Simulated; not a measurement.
# Mn3Ge3Sm3, r2SCAN: a self-consistent calculation at fixed positions

Program: an electronic-structure code (development build), plane waves with its own PAW datasets. The cell is a known structure type with other elements put in, at an estimated volume. It was generated, and needn't be a real material.

## Input

Lengths are in Å, energies in eV and positions fractional. Keys for the starting density, mixing and convergence are left out.

```yaml
crystal:
  lattice:
    - [7.144286, 0.0, 0.0]
    - [-3.572143, 6.187137, 0.0]
    - [0.0, 0.0, 4.315521]
  atoms:
    - { symbol: Mn, position: [0.2347, 0.0, 0.5] }
    - { symbol: Mn, position: [0.7653, 0.7653, 0.5] }
    - { symbol: Mn, position: [0.0, 0.2347, 0.5] }
    - { symbol: Ge, position: [0.3333, 0.6667, 0.5] }
    - { symbol: Ge, position: [0.6667, 0.3333, 0.5] }
    - { symbol: Sm, position: [0.57873, 0.0, 0.0] }
    - { symbol: Sm, position: [0.42127, 0.42127, 0.0] }
    - { symbol: Sm, position: [0.0, 0.57873, 0.0] }
    - { symbol: Ge, position: [0.0, 0.0, 0.0] }
kpoints:
  mp_grid: { grid: [3, 3, 4], shift: [0.0, 0.0, 0.0] }
magnetization:
  spin_polarized: false
scf:
  occupations: { method: fermi_dirac }
  lower_state_search: standard
hamiltonian:
  pseudopotentials: { kind: paw }
  xc: r2scan
basis:
  ecutwfc: 500
```

## Result

- Free energy: -49378.7572 eV per cell, -5486.5286 eV per atom (its zero depends on the PAW datasets)
- Energy extrapolated to zero smearing: -49378.2455 eV per cell
- Valence electrons: 135
- k-points at the start of the run: 19 (the crystal's symmetry wasn't imposed)
- Spin: not polarised

Electrons near each atom are the smooth valence density's integral over a sphere (radii in Å: Mn 1.40, Ge 1.40, Sm 1.40). The spheres may overlap, only waves up to 11 Å⁻¹ are summed, and the values aren't ionic charges.

| Atom | Electrons |
|---|---|
| Mn 1 | 14.12 |
| Mn 2 | 14.13 |
| Mn 3 | 14.12 |
| Ge 4 | 13.09 |
| Ge 5 | 13.09 |
| Sm 6 | 13.68 |
| Sm 7 | 13.68 |
| Sm 8 | 13.68 |
| Ge 9 | 13.01 |

Long-wave Fourier components of the smooth valence density, as the integral over the cell of the density times exp(-iG·r), in electrons:

| h k l | d, Å | Re | Im |
|---|---|---|---|
| 0 1 0 | 6.187 | 5.98 | 0.00 |
| 1 0 0 | 6.187 | 5.98 | 0.00 |
| 1 -1 0 | 6.187 | 5.97 | 0.00 |
| 0 0 1 | 4.316 | -14.5 | 0.00 |
| 1 1 0 | 3.572 | 10.7 | -2.62 |
| 1 -2 0 | 3.572 | 10.7 | -2.62 |
| 2 -1 0 | 3.572 | 10.7 | 2.62 |
| 1 -1 1 | 3.540 | 0.03 | 0.00 |
| 1 -1 -1 | 3.540 | 0.03 | 0.00 |
| 0 2 0 | 3.094 | 8.38 | 0.00 |
| 2 0 0 | 3.094 | 8.38 | 0.00 |
| 2 -2 0 | 3.094 | 8.40 | 0.00 |
| 1 1 1 | 2.752 | -11.1 | 31.7 |
| 1 1 -1 | 2.752 | -11.1 | 31.7 |

This state isn't known to be the ground state. Spin polarisation was switched off, and a magnetic state may lie much lower.
